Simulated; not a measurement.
# K4Nb4O15F, r2SCAN: a self-consistent calculation at fixed positions

Program: an electronic-structure code (development build), plane waves with its own PAW datasets. The cell is a crystal's, with a point defect. It was generated, and needn't be a real material.

## Input

Lengths are in Å, energies in eV and positions fractional. Keys for the starting density, mixing and convergence are left out.

```yaml
crystal:
  lattice:
    - [5.363563, -0.045853, -0.040715]
    - [-0.051441, 6.520345, 0.105833]
    - [-0.275392, 0.179023, 10.076536]
  atoms:
    - { symbol: K, position: [0.237414, 0.347758, 0.245037] }
    - { symbol: K, position: [0.26839, 0.315706, 0.74444] }
    - { symbol: K, position: [0.740609, 0.683589, 0.232769] }
    - { symbol: K, position: [0.758253, 0.694889, 0.746076] }
    - { symbol: Nb, position: [0.232602, 0.777032, 0.999451], spin: 1.0 }
    - { symbol: Nb, position: [0.243168, 0.808051, 0.510479], spin: 1.0 }
    - { symbol: Nb, position: [0.749722, 0.165203, 0.987838], spin: 1.0 }
    - { symbol: Nb, position: [0.73057, 0.208943, 0.510125], spin: 1.0 }
    - { symbol: O, position: [0.883007, 0.381714, 0.113942] }
    - { symbol: O, position: [0.922312, 0.37031, 0.627672] }
    - { symbol: O, position: [0.646203, 0.425106, 0.377442] }
    - { symbol: O, position: [0.588659, 0.391662, 0.868442] }
    - { symbol: O, position: [0.082202, 0.60771, 0.374225] }
    - { symbol: O, position: [0.076024, 0.616081, 0.862554] }
    - { symbol: O, position: [0.390826, 0.65223, 0.145996] }
    - { symbol: O, position: [0.432745, 0.607144, 0.62806] }
    - { symbol: O, position: [0.421766, 0.097195, 0.124212] }
    - { symbol: O, position: [0.466463, 0.070413, 0.620341] }
    - { symbol: F, position: [0.064792, 0.09811, 0.368451] }
    - { symbol: O, position: [0.004607, 0.126265, 0.873661] }
    - { symbol: O, position: [0.571999, 0.880057, 0.384064] }
    - { symbol: O, position: [0.565521, 0.868495, 0.892237] }
    - { symbol: O, position: [0.924008, 0.887065, 0.108858] }
    - { symbol: O, position: [0.924771, 0.920199, 0.604499] }
kpoints:
  mp_grid: { grid: [4, 3, 2], shift: [0.0, 0.0, 0.0] }
magnetization:
  spin_polarized: true
scf:
  occupations: { method: fermi_dirac, width: 0.0286 }
hamiltonian:
  pseudopotentials: { kind: paw }
  xc: r2scan
basis:
  ecutwfc: 500
```

## Result

- Free energy: -33753.0685 eV per cell, -1406.3779 eV per atom (its zero depends on the PAW datasets)
- Energy extrapolated to zero smearing: -33753.0622 eV per cell
- Valence electrons: 185
- k-points at the start of the run: 14
- Spin: collinear
- Total spin moment of the cell: about -7.0 μB

Electrons near each atom are the smooth valence density's integral over a sphere (radii in Å: K 1.40, Nb 1.40, O 0.95, F 0.96). The spheres may overlap, only waves up to 11 Å⁻¹ are summed, and the values aren't ionic charges. The spin moments are the program's own, from other spheres that don't overlap.

| Atom | Electrons | Spin moment, μB |
|---|---|---|
| K 1 | 8.15 | -0.03 |
| K 2 | 8.24 | -0.04 |
| K 3 | 8.45 | -0.07 |
| K 4 | 8.36 | -0.05 |
| Nb 5 | 11.52 | 0.08 |
| Nb 6 | 11.03 | 0.19 |
| Nb 7 | 11.48 | 0.13 |
| Nb 8 | 11.45 | 0.08 |
| O 9 | 5.50 | -0.58 |
| O 10 | 5.62 | -0.25 |
| O 11 | 5.54 | -0.47 |
| O 12 | 5.48 | -0.70 |
| O 13 | 5.45 | -0.71 |
| O 14 | 5.62 | -0.25 |
| O 15 | 5.71 | -0.16 |
| O 16 | 5.54 | -0.44 |
| O 17 | 5.38 | -0.92 |
| O 18 | 5.61 | -0.16 |
| F 19 | 6.70 | -0.01 |
| O 20 | 5.66 | -0.14 |
| O 21 | 5.39 | -0.84 |
| O 22 | 5.48 | -0.65 |
| O 23 | 5.53 | -0.61 |
| O 24 | 5.55 | -0.35 |

Long-wave Fourier components of the smooth valence density, as its integral over the cell times exp(-iG·r), in electrons:

| h k l | d, Å | Re | Im |
|---|---|---|---|
| 0 0 1 | 10.070 | -0.58 | 1.74 |
| 0 1 0 | 6.517 | 3.00 | 4.16 |
| 0 1 1 | 5.557 | 3.12 | 3.51 |
| 0 1 -1 | 5.389 | -3.31 | 1.08 |
| 1 0 0 | 5.360 | 2.58 | 5.85 |
| 0 0 2 | 5.035 | 11.8 | -2.53 |
| 1 0 -1 | 4.801 | 4.36 | 2.18 |
| 1 0 1 | 4.665 | -1.55 | -0.80 |
| 1 -1 0 | 4.171 | -14.7 | 5.96 |
| 1 1 0 | 4.109 | 15.4 | -0.68 |
| 0 1 2 | 4.051 | 27.5 | -1.52 |
| 1 -1 -1 | 3.921 | 0.10 | 4.18 |
| 0 1 -2 | 3.921 | 23.9 | 3.35 |
| 1 1 -1 | 3.811 | 3.95 | 3.26 |

This state isn't known to be the ground state.
